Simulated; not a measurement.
# Ni4In2, LDA +U with spin-orbit coupling: a self-consistent calculation at fixed positions

Program: an electronic-structure code (development build), plane waves with its own PAW datasets. The cell is strained, with displaced atoms. It was generated, and needn't be a real material.

## Input

Lengths are in Å, energies in eV and positions fractional. Keys for the starting density, mixing and convergence are left out.

```yaml
crystal:
  lattice:
    - [2.053244, 3.61813, 0.014744]
    - [-2.087876, 3.638125, 0.122901]
    - [-0.132796, 0.097573, 5.073709]
  atoms:
    - { symbol: Ni, position: [0.000183, 0.994964, 0.004105], spin: 2, spin_axis: [-0.02616, 0.01922, 0.99947] }
    - { symbol: Ni, position: [0.003241, 0.004915, 0.506411], spin: 2, spin_axis: [-0.02616, 0.01922, 0.99947] }
    - { symbol: In, position: [0.333148, 0.330582, 0.259134] }
    - { symbol: In, position: [0.647958, 0.679091, 0.744812] }
    - { symbol: Ni, position: [0.333821, 0.338953, 0.743851], spin: 2, spin_axis: [-0.02616, 0.01922, 0.99947] }
    - { symbol: Ni, position: [0.673604, 0.666457, 0.262627], spin: 2, spin_axis: [-0.02616, 0.01922, 0.99947] }
kpoints:
  mp_grid: { grid: [5, 5, 4], shift: [0.0, 0.5, 0.0] }
magnetization:
  noncollinear: true
  spin_orbit: true
scf:
  occupations: { method: fermi_dirac }
hamiltonian:
  pseudopotentials: { kind: paw_fr }
  xc: lda
  hubbard:
    projectors: all-electron-ortho-atomic
    sites: [{ species: Ni, l: d, u_eff: 1.92 }]
basis:
  ecutwfc: 420
```

## Result

- Free energy: -34009.5413 eV per cell, -5668.2569 eV per atom (its zero depends on the PAW datasets)
- Energy extrapolated to zero smearing: -34009.4854 eV per cell
- Valence electrons: 98
- k-points at the start of the run: 100
- Spin: spinor wavefunctions, with every site's spin moment under 0.01 μB

Electrons near each atom are the smooth valence density's integral over a sphere (radii in Å: Ni 1.38, In 1.40). The spheres may overlap, only waves up to 11 Å⁻¹ are summed, and the values aren't ionic charges.

| Atom | Electrons |
|---|---|
| Ni 1 | 17.80 |
| Ni 2 | 17.89 |
| In 3 | 12.02 |
| In 4 | 12.02 |
| Ni 5 | 18.09 |
| Ni 6 | 18.09 |

Eigenvalues of the Hubbard occupation matrices (spin and orbital together):

- Ni 1 3d: 0.88 0.88 0.88 0.88 0.90 0.90 0.92 0.92 0.92 0.92
- Ni 2 3d: 0.88 0.88 0.88 0.88 0.90 0.90 0.92 0.92 0.92 0.92
- Ni 5 3d: 0.89 0.89 0.90 0.90 0.91 0.91 0.92 0.92 0.92 0.92
- Ni 6 3d: 0.89 0.89 0.90 0.90 0.91 0.91 0.92 0.92 0.92 0.92

Long-wave Fourier components of the smooth valence density, as the integral over the cell of the density times exp(-iG·r), in electrons:

| h k l | d, Å | Re | Im |
|---|---|---|---|
| 0 0 1 | 5.066 | -2.85 | 0.29 |
| 1 1 0 | 3.626 | 6.13 | 0.04 |
| 0 1 0 | 3.606 | 6.29 | 0.52 |
| 1 0 0 | 3.581 | 5.72 | -0.56 |
| 0 1 1 | 3.031 | 11.2 | 0.72 |
| 1 1 1 | 3.003 | -9.24 | 2.94 |
| 1 0 -1 | 2.961 | -10.2 | 1.06 |
| 1 1 -1 | 2.897 | 11.6 | -0.09 |
| 1 0 1 | 2.888 | 12.4 | -1.17 |
| 0 1 -1 | 2.853 | -8.92 | 0.33 |
| 0 0 2 | 2.533 | -12.7 | -0.32 |
| 0 1 2 | 2.138 | 36.7 | -2.28 |
| 1 1 2 | 2.114 | 39.2 | -2.73 |
| 1 2 0 | 2.095 | 53.5 | -1.48 |

This state isn't known to be the ground state.
